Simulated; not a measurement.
# Au2F6K2, LDA: a self-consistent calculation at fixed positions

Program: an electronic-structure code (development build), plane waves with its own PAW datasets. The cell is a known structure type with other elements put in, at an estimated volume, with no exact symmetry. It was generated, and needn't be a real material.

## Input

Lengths are in Å, energies in eV and positions fractional. Keys for the starting density, mixing and convergence are left out.

```yaml
crystal:
  lattice:
    - [-3.05041263, 3.0992618, 4.06207963]
    - [3.07345855, -3.0089318, 4.01157829]
    - [3.02339443, 2.98191359, -3.99427975]
  atoms:
    - { symbol: Au, position: [0.49821, 0.995906, 0.495837] }
    - { symbol: Au, position: [0.007893, 0.498348, 0.512409] }
    - { symbol: F, position: [0.743696, 0.240397, 0.491742] }
    - { symbol: F, position: [0.253982, 0.748762, 0.503534] }
    - { symbol: K, position: [0.256702, 0.261241, 0.007317] }
    - { symbol: K, position: [0.748977, 0.73555, 0.990146] }
    - { symbol: F, position: [0.741104, 0.227113, 0.970036] }
    - { symbol: F, position: [0.220828, 0.261034, 0.489693] }
    - { symbol: F, position: [0.264694, 0.760083, 0.033406] }
    - { symbol: F, position: [0.770743, 0.727801, 0.50199] }
kpoints:
  mp_grid: { grid: [4, 4, 4], shift: [0.5, 0.5, 0.0] }
magnetization:
  spin_polarized: false
scf:
  occupations: { method: fermi_dirac }
  lower_state_search: "off"
hamiltonian:
  pseudopotentials: { kind: paw }
  xc: lda
basis:
  ecutwfc: 420
```

## Result

- Free energy: -33483.5662 eV per cell, -3348.3566 eV per atom (its zero depends on the PAW datasets)
- Energy extrapolated to zero smearing: -33483.5386 eV per cell
- Valence electrons: 98
- k-points at the start of the run: 32
- Spin: not polarised

Electrons near each atom are the smooth valence density's integral over a sphere (radii in Å: Au 1.40, F 0.96, K 1.40). The spheres may overlap, only waves up to 11 Å⁻¹ are summed, and the values aren't ionic charges.

| Atom | Electrons |
|---|---|
| Au 1 | 18.20 |
| Au 2 | 18.22 |
| F 3 | 6.74 |
| F 4 | 6.73 |
| K 5 | 7.80 |
| K 6 | 7.80 |
| F 7 | 6.68 |
| F 8 | 6.71 |
| F 9 | 6.71 |
| F 10 | 6.68 |

Long-wave Fourier components of the smooth valence density, as its integral over the cell times exp(-iG·r), in electrons:

| h k l | d, Å | Re | Im |
|---|---|---|---|
| 1 0 0 | 4.910 | 0.29 | -0.84 |
| 0 1 0 | 4.879 | -0.78 | 0.24 |
| 1 0 -1 | 4.851 | 0.45 | -0.68 |
| 0 1 -1 | 4.805 | 0.32 | 1.29 |
| 1 -1 0 | 4.324 | -29.3 | 1.69 |
| 0 0 1 | 4.286 | -29.0 | 0.21 |
| 1 1 -1 | 4.036 | 28.4 | 1.42 |
| 1 -1 -1 | 3.048 | 23.2 | -0.19 |
| 1 -1 1 | 3.040 | 23.2 | -1.24 |
| 2 0 -1 | 2.968 | -22.6 | 1.27 |
| 1 1 0 | 2.968 | -22.4 | 0.12 |
| 0 2 -1 | 2.933 | -22.2 | -1.48 |
| 1 1 -2 | 2.909 | -22.0 | -0.43 |
| 2 -1 0 | 2.600 | 5.05 | 1.11 |

This state isn't known to be the ground state.
